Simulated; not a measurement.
# Cs2YCl6K, B3LYP5: a self-consistent calculation at fixed positions

Program: an electronic-structure code (development build), plane waves with its own PAW datasets. The cell is a known structure type with other elements put in, at an estimated volume. It was generated, and needn't be a real material.

## Input

Lengths are in Å, energies in eV and positions fractional. Keys for the starting density, mixing and convergence are left out.

```yaml
crystal:
  lattice:
    - [0.0, 5.49161, 5.49161]
    - [5.49161, 0.0, 5.49161]
    - [5.49161, 5.49161, 0.0]
  atoms:
    - { symbol: Cs, position: [0.25, 0.25, 0.25] }
    - { symbol: Cs, position: [0.75, 0.75, 0.75] }
    - { symbol: "Y", position: [0.0, 0.0, 0.0] }
    - { symbol: Cl, position: [0.7561, 0.2439, 0.2439] }
    - { symbol: Cl, position: [0.2439, 0.7561, 0.2439] }
    - { symbol: Cl, position: [0.2439, 0.7561, 0.7561] }
    - { symbol: Cl, position: [0.7561, 0.2439, 0.7561] }
    - { symbol: Cl, position: [0.2439, 0.2439, 0.7561] }
    - { symbol: Cl, position: [0.7561, 0.7561, 0.2439] }
    - { symbol: K, position: [0.5, 0.5, 0.5] }
kpoints:
  mp_grid: { grid: [2, 2, 2], shift: [0, 0, 0] }
magnetization:
  spin_polarized: false
scf:
  occupations: { method: fermi_dirac, width: 0.0777 }
hamiltonian:
  pseudopotentials: { kind: paw }
  xc: b3lyp5
basis:
  ecutwfc: 420
```

## Result

The hybrid ran on the mesh above. Its free energy and density were then corrected to a 3×3×3 mesh, by adding the change that a BLYP run showed between the two meshes.

- Free energy: -23281.1508 eV per cell, -2328.1151 eV per atom (its zero depends on the PAW datasets)
- Valence electrons: 80
- k-points at the start of the run: 3
- Spin: not polarised

Electrons near each atom are the smooth valence density's integral over a sphere (radii in Å: Cs 1.40, Y 1.40, Cl 1.28, K 1.40). The spheres may overlap, only waves up to 11 Å⁻¹ are summed, and the values aren't ionic charges.

| Atom | Electrons |
|---|---|
| Cs 1 | 6.66 |
| Cs 2 | 6.66 |
| Y 3 | 8.71 |
| Cl 4 | 6.26 |
| Cl 5 | 6.26 |
| Cl 6 | 6.26 |
| Cl 7 | 6.26 |
| Cl 8 | 6.26 |
| Cl 9 | 6.26 |
| K 10 | 7.96 |

Long-wave Fourier components of the smooth valence density, as its integral over the cell times exp(-iG·r), in electrons:

| h k l | d, Å | Re | Im |
|---|---|---|---|
| 0 0 1 | 6.341 | 2.54 | 0.00 |
| 0 1 0 | 6.341 | 2.54 | 0.00 |
| 1 0 0 | 6.341 | 2.54 | 0.00 |
| 1 1 1 | 6.341 | 2.54 | 0.00 |
| 0 1 1 | 5.492 | 14.8 | 0.00 |
| 1 0 1 | 5.492 | 14.8 | 0.00 |
| 1 1 0 | 5.492 | 14.8 | 0.00 |
| 0 1 -1 | 3.883 | 12.2 | 0.00 |
| 1 0 -1 | 3.883 | 12.2 | 0.00 |
| 1 1 2 | 3.883 | 12.2 | 0.00 |
| 1 2 1 | 3.883 | 12.2 | 0.00 |
| 1 -1 0 | 3.883 | 12.2 | 0.00 |
| 2 1 1 | 3.883 | 12.2 | 0.00 |
| 0 1 2 | 3.312 | -0.10 | 0.00 |

This state isn't known to be the ground state.
